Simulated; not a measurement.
# LiPtF6, r2SCAN: a self-consistent calculation at fixed positions

Program: an electronic-structure code (development build), plane waves with its own PAW datasets. The cell is a known structure type with other elements put in, then strained and with its atoms displaced. It was generated, and needn't be a real material.

## Input

Lengths are in Å, energies in eV and positions fractional. Keys for the starting density, mixing and convergence are left out.

```yaml
crystal:
  lattice:
    - [2.435973, 4.27278, -0.03171]
    - [-2.480364, 4.298409, -0.039121]
    - [0.021469, -2.89388, 4.452672]
  atoms:
    - { symbol: Li, position: [0.496171, 0.532778, 0.496792] }
    - { symbol: Pt, position: [0.021422, 0.00722, 0.008469] }
    - { symbol: F, position: [0.224223, 0.865887, 0.726915] }
    - { symbol: F, position: [0.6741, 0.23196, 0.787851] }
    - { symbol: F, position: [0.868714, 0.645676, 0.732791] }
    - { symbol: F, position: [0.766755, 0.119156, 0.251962] }
    - { symbol: F, position: [0.350807, 0.765643, 0.253503] }
    - { symbol: F, position: [0.089237, 0.387134, 0.277143] }
kpoints:
  mp_grid: { grid: [5, 5, 4], shift: [0.0, 0.5, 0.5] }
magnetization:
  spin_polarized: false
scf:
  occupations: { method: fermi_dirac }
  lower_state_search: "off"
hamiltonian:
  pseudopotentials: { kind: paw }
  xc: r2scan
basis:
  ecutwfc: 500
```

## Result

- Free energy: -17596.8794 eV per cell, -2199.6099 eV per atom (its zero depends on the PAW datasets)
- Energy extrapolated to zero smearing: -17596.7763 eV per cell
- Valence electrons: 63
- k-points at the start of the run: 50
- Spin: not polarised

Electrons near each atom are the smooth valence density's integral over a sphere (radii in Å: Li 1.40, Pt 1.40, F 0.96). The spheres may overlap, only waves up to 11 Å⁻¹ are summed, and the values aren't ionic charges.

| Atom | Electrons |
|---|---|
| Li 1 | 4.11 |
| Pt 2 | 18.62 |
| F 3 | 6.78 |
| F 4 | 6.87 |
| F 5 | 6.74 |
| F 6 | 6.73 |
| F 7 | 6.82 |
| F 8 | 6.78 |

Long-wave Fourier components of the smooth valence density, as the integral over the cell of the density times exp(-iG·r), in electrons:

| h k l | d, Å | Re | Im |
|---|---|---|---|
| 0 0 1 | 4.429 | 9.92 | -0.95 |
| 1 1 -1 | 4.098 | 14.3 | -0.51 |
| 0 1 0 | 4.064 | 12.3 | 1.18 |
| 1 0 0 | 4.037 | 15.2 | 0.05 |
| 0 1 -1 | 3.618 | 20.0 | -2.77 |
| 1 0 -1 | 3.587 | 17.5 | 0.94 |
| 1 1 0 | 3.574 | 20.6 | -2.81 |
| 1 1 -2 | 2.646 | 6.83 | -1.04 |
| 0 1 1 | 2.611 | 6.92 | -2.48 |
| 1 0 1 | 2.609 | 4.24 | 0.43 |
| 1 2 -1 | 2.481 | -3.87 | -2.19 |
| 2 1 -1 | 2.459 | 0.26 | -3.64 |
| 1 -1 0 | 2.458 | -4.94 | 0.35 |
| 0 1 -2 | 2.269 | 0.44 | 0.54 |

This state isn't known to be the ground state.
